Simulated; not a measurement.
# Tl4Ga4Se8, PBE: a self-consistent calculation at fixed positions

Program: an electronic-structure code (development build), plane waves with its own PAW datasets. The cell is a crystal's, with a point defect. It was generated, and needn't be a real material.

## Input

Lengths are in Å, energies in eV and positions fractional. Keys for the starting density, mixing and convergence are left out.

```yaml
crystal:
  lattice:
    - [-8.098481, -0.234173, 6.476184]
    - [3.904772, -3.918442, 3.20373]
    - [4.140815, 4.156355, 3.206077]
  atoms:
    - { symbol: Tl, position: [0.126133, 0.132608, 0.118603] }
    - { symbol: Tl, position: [0.62388, 0.638022, 0.630562] }
    - { symbol: Ga, position: [0.363089, 0.361522, 0.381304] }
    - { symbol: Tl, position: [0.880586, 0.879764, 0.884627] }
    - { symbol: Ga, position: [0.123682, 0.636074, 0.622006] }
    - { symbol: Tl, position: [0.624538, 0.122682, 0.128734] }
    - { symbol: Ga, position: [0.370334, 0.866629, 0.869815] }
    - { symbol: Ga, position: [0.867371, 0.371777, 0.38468] }
    - { symbol: Se, position: [0.42462, 0.919124, 0.241712] }
    - { symbol: Se, position: [0.920698, 0.409876, 0.730794] }
    - { symbol: Se, position: [0.318549, 0.511059, 0.807241] }
    - { symbol: Se, position: [0.822821, 0.034226, 0.331832] }
    - { symbol: Se, position: [0.077796, 0.577686, 0.284746] }
    - { symbol: Se, position: [0.588007, 0.090061, 0.774138] }
    - { symbol: Se, position: [0.174974, 0.979476, 0.678385] }
    - { symbol: Se, position: [0.660061, 0.497227, 0.173124] }
kpoints:
  mp_grid: { grid: [2, 3, 3], shift: [0.0, 0.5, 0.5] }
magnetization:
  spin_polarized: false
scf:
  occupations: { method: fermi_dirac }
  lower_state_search: "off"
hamiltonian:
  pseudopotentials: { kind: paw }
  xc: pbe
basis:
  ecutwfc: 420
```

## Result

- Free energy: -104665.3776 eV per cell, -6541.5861 eV per atom (its zero depends on the PAW datasets)
- Energy extrapolated to zero smearing: -104665.3714 eV per cell
- Valence electrons: 232
- k-points at the start of the run: 10
- Spin: not polarised

Electrons near each atom are the smooth valence density's integral over a sphere (radii in Å: Tl 1.40, Ga 1.40, Se 1.40). The spheres may overlap, only waves up to 11 Å⁻¹ are summed, and the values aren't ionic charges.

| Atom | Electrons |
|---|---|
| Tl 1 | 11.12 |
| Tl 2 | 11.12 |
| Ga 3 | 11.45 |
| Tl 4 | 11.12 |
| Ga 5 | 12.42 |
| Tl 6 | 11.83 |
| Ga 7 | 12.17 |
| Ga 8 | 12.35 |
| Se 9 | 15.10 |
| Se 10 | 15.08 |
| Se 11 | 15.12 |
| Se 12 | 15.34 |
| Se 13 | 15.08 |
| Se 14 | 15.12 |
| Se 15 | 15.17 |
| Se 16 | 15.11 |

Long-wave Fourier components of the smooth valence density, as the integral over the cell of the density times exp(-iG·r), in electrons:

| h k l | d, Å | Re | Im |
|---|---|---|---|
| 1 0 0 | 10.107 | 0.17 | -0.95 |
| 0 0 1 | 6.401 | -4.91 | 2.13 |
| 0 1 0 | 6.173 | 0.02 | -1.86 |
| 1 0 -1 | 5.876 | -38.3 | -0.52 |
| 1 -1 0 | 5.542 | -37.8 | 3.19 |
| 2 0 0 | 5.053 | -4.36 | -1.44 |
| 1 0 1 | 5.036 | 0.93 | 3.84 |
| 1 1 0 | 5.031 | 2.25 | 0.15 |
| 0 1 1 | 5.013 | 3.03 | 1.40 |
| 1 -1 -1 | 4.946 | 4.52 | 0.93 |
| 2 0 -1 | 4.339 | 1.41 | -0.40 |
| 1 1 1 | 4.142 | -0.21 | 0.55 |
| 2 -1 0 | 4.136 | -6.03 | -1.39 |
| 0 1 -1 | 4.032 | 39.7 | 0.73 |

This state isn't known to be the ground state.
